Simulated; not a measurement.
# Sn2Pt2Cl, PBEsol with spin-orbit coupling: a self-consistent calculation at fixed positions

Program: an electronic-structure code (development build), plane waves with its own PAW datasets. The cell is a known structure type with other elements put in, then strained and with its atoms displaced. It was generated, and needn't be a real material.

## Input

Lengths are in Å, energies in eV and positions fractional. Keys for the starting density, mixing and convergence are left out.

```yaml
crystal:
  lattice:
    - [0.014487, 4.487758, 0.010894]
    - [4.502535, 0.014487, -0.007203]
    - [2.266793, 2.238598, -5.182945]
  atoms:
    - { symbol: Sn, position: [0.372326, 0.384871, 0.275524] }
    - { symbol: Sn, position: [0.551347, 0.613149, 0.766961] }
    - { symbol: Pt, position: [0.734785, 0.21161, 0.510136] }
    - { symbol: Pt, position: [0.269597, 0.782432, 0.483408] }
    - { symbol: Cl, position: [0.988569, 0.976212, 0.051429] }
kpoints:
  mp_grid: { grid: [4, 4, 4], shift: [0.5, 0.0, 0.0] }
magnetization:
  noncollinear: true
  spin_orbit: true
scf:
  occupations: { method: fermi_dirac }
hamiltonian:
  pseudopotentials: { kind: paw_fr }
  xc: pbesol
basis:
  ecutwfc: 420
```

## Result

- Free energy: -37799.8915 eV per cell, -7559.9783 eV per atom (its zero depends on the PAW datasets)
- Energy extrapolated to zero smearing: -37799.8514 eV per cell
- Valence electrons: 71
- k-points at the start of the run: 32
- Spin: spinor wavefunctions, with every site's spin moment under 0.01 μB

Electrons near each atom are the smooth valence density's integral over a sphere (radii in Å: Sn 1.40, Pt 1.40, Cl 1.28). The spheres may overlap, only waves up to 11 Å⁻¹ are summed, and the values aren't ionic charges.

| Atom | Electrons |
|---|---|
| Sn 1 | 12.68 |
| Sn 2 | 12.53 |
| Pt 3 | 17.09 |
| Pt 4 | 17.17 |
| Cl 5 | 6.10 |

Long-wave Fourier components of the smooth valence density, as its integral over the cell times exp(-iG·r), in electrons:

| h k l | d, Å | Re | Im |
|---|---|---|---|
| 0 0 1 | 5.185 | -25.3 | -2.27 |
| 0 1 1 | 4.135 | -11.7 | 0.66 |
| 1 0 0 | 4.126 | -14.8 | -3.67 |
| 0 1 0 | 4.125 | -4.41 | 0.73 |
| 1 0 1 | 4.111 | -4.80 | -2.27 |
| 1 1 1 | 3.189 | -2.25 | 0.89 |
| 1 -1 0 | 3.168 | -2.50 | 4.36 |
| 0 1 2 | 2.746 | 15.2 | -4.40 |
| 1 0 -1 | 2.745 | 14.4 | 4.07 |
| 0 1 -1 | 2.737 | 6.77 | 2.75 |
| 1 0 2 | 2.732 | 16.6 | -1.96 |
| 1 1 0 | 2.718 | 25.6 | 1.80 |
| 1 1 2 | 2.715 | 17.1 | -0.29 |
| 1 -1 -1 | 2.710 | 24.2 | 0.36 |

This state isn't known to be the ground state.
